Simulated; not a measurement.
# Ni2As2, PBEsol +U: a self-consistent calculation at fixed positions

Program: an electronic-structure code (development build), plane waves with its own PAW datasets. The cell is a known structure type with other elements put in, at an estimated volume. It was generated, and needn't be a real material.

## Input

Lengths are in Å, energies in eV and positions fractional. Keys for the starting density, mixing and convergence are left out.

```yaml
crystal:
  lattice:
    - [2.69945647, 2.69945647, 0.0]
    - [-2.69945647, 2.69945647, 0.0]
    - [0.0, 0.0, 5.39891294]
  atoms:
    - { symbol: Ni, position: [0.0, 0.0, 0.0], spin: 3.0 }
    - { symbol: Ni, position: [0.5, 0.5, 0.5], spin: 3.0 }
    - { symbol: As, position: [0.5, 0.0, 0.25] }
    - { symbol: As, position: [0.0, 0.5, 0.75] }
kpoints:
  mp_grid: { grid: [5, 5, 4], shift: [0.0, 0.0, 0.5] }
magnetization:
  spin_polarized: true
scf:
  occupations: { method: fermi_dirac, width: 0.0854 }
hamiltonian:
  pseudopotentials: { kind: paw }
  xc: pbesol
  hubbard:
    projectors: all-electron-ortho-atomic
    sites: [{ species: Ni, l: d, u_eff: 1.99 }]
basis:
  ecutwfc: 420
```

## Result

- Free energy: -21233.4941 eV per cell, -5308.3735 eV per atom (its zero depends on the PAW datasets)
- Energy extrapolated to zero smearing: -21233.4550 eV per cell
- Valence electrons: 66
- k-points at the start of the run: 12
- Spin: collinear, with every site's spin moment under 0.01 μB

Electrons near each atom are the smooth valence density's integral over a sphere (radii in Å: Ni 1.38, As 1.40). The spheres may overlap, only waves up to 11 Å⁻¹ are summed, and the values aren't ionic charges.

| Atom | Electrons |
|---|---|
| Ni 1 | 17.79 |
| Ni 2 | 17.79 |
| As 3 | 14.09 |
| As 4 | 14.09 |

Long-wave Fourier components of the smooth valence density, as the integral over the cell of the density times exp(-iG·r), in electrons:

| h k l | d, Å | Re | Im |
|---|---|---|---|
| 0 1 1 | 3.117 | 27.7 | -20.4 |
| 0 1 -1 | 3.117 | 27.7 | 20.4 |
| 1 0 1 | 3.117 | 27.7 | 20.4 |
| 1 0 -1 | 3.117 | 27.7 | -20.4 |
| 0 0 2 | 2.700 | 7.18 | 0.00 |
| 1 1 0 | 2.700 | 7.17 | 0.00 |
| 1 -1 0 | 2.700 | 7.17 | 0.00 |
| 0 2 0 | 1.909 | 33.8 | 0.00 |
| 1 1 2 | 1.909 | 33.8 | 0.00 |
| 1 1 -2 | 1.909 | 33.8 | 0.00 |
| 1 -1 2 | 1.909 | 33.8 | 0.00 |
| 1 -1 -2 | 1.909 | 33.8 | 0.00 |
| 2 0 0 | 1.909 | 33.8 | 0.00 |
| 0 1 3 | 1.628 | 17.2 | 11.3 |

This state isn't known to be the ground state.
